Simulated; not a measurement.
# Gd2Rh2, PBEsol with spin-orbit coupling: a self-consistent calculation at fixed positions

Program: an electronic-structure code (development build), plane waves with its own PAW datasets. The cell is strained, with displaced atoms. It was generated, and needn't be a real material.

## Input

Lengths are in Å, energies in eV and positions fractional. Keys for the starting density, mixing and convergence are left out.

```yaml
crystal:
  lattice:
    - [3.492865, -0.030187, -3.566908]
    - [0.023257, 3.490977, 0.053444]
    - [3.33265, 0.076702, 3.406693]
  atoms:
    - { symbol: Gd, position: [0.034649, 0.977351, 0.014202], spin: 7, spin_axis: [0.69921, 0.01609, 0.71474] }
    - { symbol: Gd, position: [0.509927, 0.999107, 0.502558], spin: 7, spin_axis: [0.69921, 0.01609, 0.71474] }
    - { symbol: Rh, position: [0.976544, 0.525007, 0.553064], spin: 1, spin_axis: [0.69921, 0.01609, 0.71474] }
    - { symbol: Rh, position: [0.521439, 0.520633, 0.976284], spin: 1, spin_axis: [0.69921, 0.01609, 0.71474] }
kpoints:
  mp_grid: { grid: [4, 5, 4], shift: [0.0, 0.0, 0.0] }
magnetization:
  noncollinear: true
  spin_orbit: true
scf:
  occupations: { method: fermi_dirac }
hamiltonian:
  pseudopotentials: { kind: paw_fr }
  xc: pbesol
basis:
  ecutwfc: 420
```

## Result

- Free energy: -31159.6101 eV per cell, -7789.9025 eV per atom (its zero depends on the PAW datasets)
- Energy extrapolated to zero smearing: -31159.5715 eV per cell
- Valence electrons: 70
- k-points at the start of the run: 80
- Spin: spinor wavefunctions
- Total spin moment of the cell: about (-2.6, -13.7, 1.3) μB

Electrons near each atom are the smooth valence density's integral over a sphere (radii in Å: Gd 1.40, Rh 1.40). The spheres may overlap, only waves up to 11 Å⁻¹ are summed, and the values aren't ionic charges. The spin moments are the program's own, under a smooth weight round each atom that overlaps its neighbours', so an atom can show some of a neighbour's spin and they needn't add up to the total.

| Atom | Electrons | Spin moment (x, y, z), μB |
|---|---|---|
| Gd 1 | 15.86 | -1.22, -6.47, 0.62 |
| Gd 2 | 15.86 | -1.22, -6.47, 0.63 |
| Rh 3 | 16.24 | 0.01, 0.03, 0.00 |
| Rh 4 | 16.23 | 0.01, 0.04, 0.00 |

Long-wave Fourier components of the smooth valence density, as its integral over the cell times exp(-iG·r), in electrons:

| h k l | d, Å | Re | Im |
|---|---|---|---|
| 1 0 0 | 4.991 | -0.34 | 1.83 |
| 0 0 1 | 4.763 | 0.57 | 5.70 |
| 0 1 0 | 3.490 | -0.50 | 5.21 |
| 1 0 -1 | 3.483 | 1.12 | -4.27 |
| 1 0 1 | 3.410 | -1.00 | -2.38 |
| 1 -1 0 | 2.876 | -0.14 | -5.98 |
| 0 1 1 | 2.858 | -1.23 | -4.38 |
| 1 1 0 | 2.844 | -0.37 | -2.73 |
| 0 1 -1 | 2.774 | -0.01 | 6.49 |
| 1 -1 -1 | 2.504 | 33.2 | 1.20 |
| 2 0 0 | 2.495 | 33.7 | -4.51 |
| 1 1 1 | 2.457 | 33.9 | -5.99 |
| 1 1 -1 | 2.428 | 32.9 | -0.95 |
| 1 -1 1 | 2.421 | 33.0 | -3.34 |

This state isn't known to be the ground state.
